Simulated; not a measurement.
# Sb2P2O10, r2SCAN: a self-consistent calculation at fixed positions

Program: an electronic-structure code (development build), plane waves with its own PAW datasets. The cell is strained, with displaced atoms. It was generated, and needn't be a real material.

## Input

Lengths are in Å, energies in eV and positions fractional. Keys for the starting density, mixing and convergence are left out.

```yaml
crystal:
  lattice:
    - [3.409892, 4.082998, -0.052691]
    - [3.351857, -4.033936, 0.061894]
    - [3.055864, 0.112646, -6.457847]
  atoms:
    - { symbol: Sb, position: [0.992266, 0.005502, 0.01946] }
    - { symbol: Sb, position: [0.98225, 0.030102, 0.509392] }
    - { symbol: P, position: [0.339933, 0.634336, 0.740836] }
    - { symbol: P, position: [0.673897, 0.344782, 0.230512] }
    - { symbol: O, position: [0.842286, 0.281633, 0.393944] }
    - { symbol: O, position: [0.665423, 0.104795, 0.128132] }
    - { symbol: O, position: [0.127506, 0.684939, 0.622756] }
    - { symbol: O, position: [0.32495, 0.868719, 0.89455] }
    - { symbol: O, position: [0.594036, 0.730656, 0.610207] }
    - { symbol: O, position: [0.249633, 0.383265, 0.909884] }
    - { symbol: O, position: [0.344646, 0.236652, 0.400199] }
    - { symbol: O, position: [0.740932, 0.614028, 0.10899] }
    - { symbol: O, position: [0.912754, 0.075148, 0.760536] }
    - { symbol: O, position: [0.109647, 0.91998, 0.25847] }
kpoints:
  mp_grid: { grid: [4, 4, 3], shift: [0.5, 0.5, 0.5] }
magnetization:
  spin_polarized: false
scf:
  occupations: { method: fermi_dirac }
  lower_state_search: "off"
hamiltonian:
  pseudopotentials: { kind: paw }
  xc: r2scan
basis:
  ecutwfc: 500
```

## Result

- Free energy: -20197.3847 eV per cell, -1442.6703 eV per atom (its zero depends on the PAW datasets)
- Energy extrapolated to zero smearing: -20197.3847 eV per cell
- Valence electrons: 100
- k-points at the start of the run: 24
- Spin: not polarised

Electrons near each atom are the smooth valence density's integral over a sphere (radii in Å: Sb 1.40, P 1.39, O 0.95). The spheres may overlap, only waves up to 11 Å⁻¹ are summed, and the values aren't ionic charges.

| Atom | Electrons |
|---|---|
| Sb 1 | 13.74 |
| Sb 2 | 14.37 |
| P 3 | 10.21 |
| P 4 | 8.93 |
| O 5 | 5.98 |
| O 6 | 5.91 |
| O 7 | 5.84 |
| O 8 | 5.70 |
| O 9 | 6.21 |
| O 10 | 6.09 |
| O 11 | 5.92 |
| O 12 | 6.12 |
| O 13 | 5.89 |
| O 14 | 5.75 |

Long-wave Fourier components of the smooth valence density, as the integral over the cell of the density times exp(-iG·r), in electrons:

| h k l | d, Å | Re | Im |
|---|---|---|---|
| 0 0 1 | 6.460 | 0.27 | -1.04 |
| 1 0 0 | 4.886 | 22.5 | 0.02 |
| 0 1 0 | 4.881 | 25.2 | -2.26 |
| 1 0 1 | 4.812 | 9.04 | -0.48 |
| 0 1 1 | 4.692 | -11.2 | -0.46 |
| 1 -1 0 | 4.057 | 18.1 | 5.16 |
| 1 -1 1 | 3.480 | -16.0 | -2.04 |
| 0 1 -1 | 3.401 | 12.6 | 4.56 |
| 1 -1 -1 | 3.393 | 16.0 | -1.56 |
| 1 1 1 | 3.376 | -2.81 | 2.01 |
| 1 0 -1 | 3.361 | -12.3 | -0.29 |
| 1 0 2 | 3.289 | 27.2 | -1.15 |
| 0 0 2 | 3.230 | 12.5 | -3.45 |
| 0 1 2 | 3.214 | 26.6 | -3.59 |

This state isn't known to be the ground state.
